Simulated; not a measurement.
# O8Pr2Si2, LDA: a self-consistent calculation at fixed positions

Program: an electronic-structure code (development build), plane waves with its own PAW datasets. The cell is a known structure type with other elements put in, then strained and with its atoms displaced. It was generated, and needn't be a real material.

## Input

Lengths are in Å, energies in eV and positions fractional. Keys for the starting density, mixing and convergence are left out.

```yaml
crystal:
  lattice:
    - [-3.611841, 3.5592, 3.167651]
    - [3.622911, -3.590736, 3.215922]
    - [3.632448, 3.611343, -3.20338]
  atoms:
    - { symbol: O, position: [0.537381, 0.36024, 0.162007], spin: 0.0 }
    - { symbol: O, position: [0.116792, 0.438792, 0.327037], spin: 0.0 }
    - { symbol: O, position: [0.208781, 0.3652, 0.83069], spin: 0.0 }
    - { symbol: O, position: [0.10699, 0.767926, 0.668159], spin: 0.0 }
    - { symbol: O, position: [0.214854, 0.876513, 0.323186], spin: 0.0 }
    - { symbol: O, position: [0.648639, 0.492705, 0.844001], spin: 0.0 }
    - { symbol: O, position: [0.557776, 0.885897, 0.654099], spin: 0.0 }
    - { symbol: O, position: [0.641676, 0.822915, 0.198825], spin: 0.0 }
    - { symbol: Pr, position: [0.007544, 0.003601, 0.005508], spin: 2.0 }
    - { symbol: Pr, position: [0.76492, 0.274408, 0.503037], spin: 2.0 }
    - { symbol: Si, position: [0.511341, 0.499173, 0.006808], spin: 0.0 }
    - { symbol: Si, position: [0.219398, 0.739935, 0.473314], spin: 0.0 }
  symmetry: { detect: false, time_reversal: true }
kpoints:
  mp_grid: { grid: [4, 4, 4], shift: [0.0, 0.0, 0.0] }
magnetization:
  spin_polarized: true
scf:
  occupations: { method: tetrahedron }
  lower_state_search: "off"
hamiltonian:
  pseudopotentials: { kind: paw }
  xc: lda
basis:
  ecutwfc: 420
```

## Result

- Free energy: -19172.2916 eV per cell, -1597.6910 eV per atom (its zero depends on the PAW datasets)
- Valence electrons: 82
- k-points at the start of the run: 36
- Spin: collinear
- Total spin moment of the cell: about 2.0 μB

Electrons near each atom are the smooth valence density's integral over a sphere (radii in Å: O 0.95, Pr 1.40, Si 1.40). The spheres may overlap, only waves up to 11 Å⁻¹ are summed, and the values aren't ionic charges. The spin moments are the program's own, from other spheres that don't overlap.

| Atom | Electrons | Spin moment, μB |
|---|---|---|
| O 1 | 5.91 | -0.06 |
| O 2 | 5.83 | -0.09 |
| O 3 | 5.84 | -0.10 |
| O 4 | 5.83 | -0.07 |
| O 5 | 5.96 | -0.05 |
| O 6 | 5.88 | -0.08 |
| O 7 | 5.66 | -0.23 |
| O 8 | 5.69 | -0.17 |
| Pr 9 | 10.17 | 1.50 |
| Pr 10 | 10.19 | 1.44 |
| Si 11 | 10.00 | 0.00 |
| Si 12 | 9.73 | 0.00 |

Long-wave Fourier components of the smooth valence density, as its integral over the cell times exp(-iG·r), in electrons:

| h k l | d, Å | Re | Im |
|---|---|---|---|
| 0 0 1 | 5.115 | -0.43 | -1.63 |
| 1 -1 0 | 5.085 | 0.07 | -0.69 |
| 0 1 0 | 4.801 | -1.55 | 0.50 |
| 0 1 -1 | 4.791 | 0.77 | 0.34 |
| 1 0 -1 | 4.784 | -0.27 | -1.17 |
| 1 0 0 | 4.744 | 1.56 | 0.41 |
| 1 -1 -1 | 3.628 | 25.8 | -2.31 |
| 1 -1 1 | 3.585 | 26.4 | -0.74 |
| 1 1 -1 | 3.192 | 1.27 | 1.36 |
| 1 0 -2 | 2.894 | -1.93 | -0.97 |
| 0 1 1 | 2.891 | -1.89 | -4.40 |
| 1 -2 0 | 2.890 | -2.08 | 3.88 |
| 0 1 -2 | 2.885 | -1.72 | 1.31 |
| 1 -2 1 | 2.878 | -3.40 | -3.08 |

This state isn't known to be the ground state. An open f shell has many self-consistent states, and a run often ends in a higher one.
